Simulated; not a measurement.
# N2, r2SCAN: a self-consistent calculation at fixed positions

Program: an electronic-structure code (development build), plane waves with its own PAW datasets. The system is an isolated atom, molecule or cluster in a periodic box.

## Input

Lengths are in Å, energies in eV and positions fractional. Keys for the starting density, mixing and convergence are left out.

```yaml
crystal:
  lattice:
    - [12.1206, 0.0, 0.0]
    - [0.0, 12.1206, 0.0]
    - [0.0, 0.0, 12.1206]
  atoms:
    - { symbol: "N", position: [0.5, 0.5, 0.440991179], spin: 0.5 }
    - { symbol: "N", position: [0.5, 0.5, 0.559008821], spin: 0.5 }
kpoints:
  mp_grid: { grid: [1, 1, 1], shift: [0.0, 0.0, 0.0] }
magnetization:
  spin_polarized: true
scf:
  occupations: { method: gaussian, width: 0.0429 }
hamiltonian:
  pseudopotentials: { kind: paw }
  xc: r2scan
basis:
  ecutwfc: 500
total_charge: 1
```

## Result

- Free energy: -752.9307 eV per cell, -376.4653 eV per atom (its zero depends on the PAW datasets)
- Energy extrapolated to zero smearing: -752.9307 eV per cell
- Valence electrons: 9
- k-points at the start of the run: 1 (the crystal's symmetry wasn't imposed)
- Spin: collinear
- Total spin moment of the cell: about 1.0 μB

Electrons near each atom are the smooth valence density's integral over a sphere (radii in Å: N 1.02). The spheres may overlap, only waves up to 11 Å⁻¹ are summed, and the values aren't ionic charges. The spin moments are the program's own, from other spheres that don't overlap.

| Atom | Electrons | Spin moment, μB |
|---|---|---|
| N 1 | 4.29 | 0.25 |
| N 2 | 4.29 | 0.25 |

Long-wave Fourier components of the smooth valence density, as its integral over the cell times exp(-iG·r), in electrons:

| h k l | d, Å | Re | Im |
|---|---|---|---|
| 0 0 1 | 12.121 | -8.15 | 0.00 |
| 0 1 0 | 12.121 | -8.77 | 0.00 |
| 1 0 0 | 12.121 | -8.77 | 0.00 |
| 0 1 1 | 8.571 | 7.95 | 0.00 |
| 0 1 -1 | 8.571 | 7.95 | 0.00 |
| 1 0 1 | 8.571 | 7.95 | 0.00 |
| 1 0 -1 | 8.571 | 7.95 | 0.00 |
| 1 1 0 | 8.571 | 8.52 | 0.00 |
| 1 -1 0 | 8.571 | 8.59 | 0.00 |
| 1 1 1 | 6.998 | -7.72 | 0.00 |
| 1 1 -1 | 6.998 | -7.72 | 0.00 |
| 1 -1 1 | 6.998 | -7.78 | 0.00 |
| 1 -1 -1 | 6.998 | -7.78 | 0.00 |
| 0 0 2 | 6.060 | 5.93 | 0.00 |

This state isn't known to be the ground state.
